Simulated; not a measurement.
# CuC2N2S2, a composed functional: a self-consistent calculation at fixed positions

Program: an electronic-structure code (development build), plane waves with its own PAW datasets. The cell matches entry 1559345 of the Crystallography Open Database, at 0.974 times its volume per atom.

## Input

Lengths are in Å, energies in eV and positions fractional. Keys for the starting density, mixing and convergence are left out.

```yaml
crystal:
  lattice:
    - [3.881502, 0.0, 0.0]
    - [1.645909, 5.141596, 0.0]
    - [0.516663, 1.095366, 5.891102]
  atoms:
    - { symbol: Cu, position: [0.0, 0.0, 0.0] }
    - { symbol: C, position: [0.22451, 0.51547, 0.78756] }
    - { symbol: C, position: [0.77549, 0.48453, 0.21244] }
    - { symbol: "N", position: [0.84415, 0.28463, 0.15861] }
    - { symbol: "N", position: [0.15585, 0.71537, 0.84139] }
    - { symbol: S, position: [0.32667, 0.22294, 0.71543] }
    - { symbol: S, position: [0.67333, 0.77706, 0.28457] }
kpoints:
  mp_grid: { grid: [3, 3, 2], shift: [0, 0, 0] }
magnetization:
  spin_polarized: false
scf:
  occupations: { method: gaussian, width: 0.2361 }
hamiltonian:
  pseudopotentials: { kind: paw }
  xc:
    exchange: pbe
    correlation: pbe
    exx: { coeff: 0.269, omega: 0.123 }
basis:
  ecutwfc: 420
```

## Result

The hybrid ran on the mesh above. Its free energy and density were then corrected to a 5×4×3 mesh, by adding the change that a PBE run showed between the two meshes.

- Free energy: -9696.1759 eV per cell, -1385.1680 eV per atom (its zero depends on the PAW datasets)
- Valence electrons: 49
- k-points at the start of the run: 10
- Spin: not polarised

Electrons near each atom are the smooth valence density's integral over a sphere (radii in Å: Cu 1.40, C 1.06, N 1.02, S 1.32). The spheres may overlap, only waves up to 11 Å⁻¹ are summed, and the values aren't ionic charges.

| Atom | Electrons |
|---|---|
| Cu 1 | 18.95 |
| C 2 | 4.97 |
| C 3 | 4.97 |
| N 4 | 5.48 |
| N 5 | 5.48 |
| S 6 | 5.65 |
| S 7 | 5.65 |

Long-wave Fourier components of the smooth valence density, as the integral over the cell of the density times exp(-iG·r), in electrons:

| h k l | d, Å | Re | Im |
|---|---|---|---|
| 0 0 1 | 5.891 | 21.9 | 0.00 |
| 0 1 0 | 5.055 | 10.3 | 0.00 |
| 0 1 1 | 4.238 | 14.1 | 0.00 |
| 1 0 0 | 3.695 | 17.8 | 0.00 |
| 0 1 -1 | 3.530 | 13.5 | 0.00 |
| 1 1 0 | 3.518 | 14.2 | 0.00 |
| 1 1 1 | 3.247 | 8.03 | 0.00 |
| 1 0 1 | 3.169 | 31.7 | 0.00 |
| 1 0 -1 | 3.093 | 3.57 | 0.00 |
| 0 0 2 | 2.946 | 3.34 | 0.00 |
| 1 1 -1 | 2.836 | 26.8 | 0.00 |
| 0 1 2 | 2.775 | 9.84 | 0.00 |
| 1 -1 0 | 2.636 | 10.3 | 0.00 |
| 0 2 0 | 2.527 | 7.91 | 0.00 |

This state isn't known to be the ground state.
